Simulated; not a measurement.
# Cr2, r2SCAN: a self-consistent calculation at fixed positions

Program: an electronic-structure code (development build), plane waves with its own PAW datasets. The system is an isolated atom, molecule or cluster in a periodic box.

## Input

Lengths are in Å, energies in eV and positions fractional. Keys for the starting density, mixing and convergence are left out.

```yaml
crystal:
  lattice:
    - [9.437418, 0.0, 0.0]
    - [0.0, 10.340483, 0.0]
    - [0.0, 0.0, 9.73875]
  atoms:
    - { symbol: Cr, position: [0.036968, 0.708267, 0.941418] }
    - { symbol: Cr, position: [0.930339, 0.883284, 0.060195] }
kpoints:
  mp_grid: { grid: [1, 1, 1], shift: [0.0, 0.0, 0.0] }
magnetization:
  spin_polarized: false
scf:
  occupations: { method: fermi_dirac, width: 0.0244 }
  lower_state_search: "off"
hamiltonian:
  pseudopotentials: { kind: paw }
  xc: r2scan
basis:
  ecutwfc: 500
```

## Result

- Free energy: -6751.6062 eV per cell, -3375.8031 eV per atom (its zero depends on the PAW datasets)
- Energy extrapolated to zero smearing: -6751.6061 eV per cell
- Valence electrons: 28
- k-points at the start of the run: 1
- Spin: not polarised

Electrons near each atom are the smooth valence density's integral over a sphere (radii in Å: Cr 1.40). The spheres may overlap, only waves up to 11 Å⁻¹ are summed, and the values aren't ionic charges.

| Atom | Electrons |
|---|---|
| Cr 1 | 12.85 |
| Cr 2 | 12.85 |

Long-wave Fourier components of the smooth valence density, as its integral over the cell times exp(-iG·r), in electrons:

| h k l | d, Å | Re | Im |
|---|---|---|---|
| 0 1 0 | 10.341 | 6.54 | 22.1 |
| 0 0 1 | 9.739 | 24.9 | -0.13 |
| 1 0 0 | 9.437 | 25.0 | 2.58 |
| 0 1 1 | 7.090 | 4.60 | 15.3 |
| 0 1 -1 | 7.090 | 7.00 | 24.1 |
| 1 1 0 | 6.971 | 4.57 | 24.4 |
| 1 -1 0 | 6.971 | 6.33 | -15.4 |
| 1 0 1 | 6.777 | 25.2 | 2.46 |
| 1 0 -1 | 6.777 | 19.4 | 2.10 |
| 1 1 1 | 5.668 | 3.86 | 20.1 |
| 1 1 -1 | 5.668 | 4.30 | 23.7 |
| 1 -1 1 | 5.668 | 8.03 | -19.8 |
| 1 -1 -1 | 5.668 | 3.20 | -7.66 |
| 0 2 0 | 5.170 | -9.51 | 6.17 |

A later search on this cell and these settings reached a state 233 meV per atom lower, so the state above isn't the ground state.
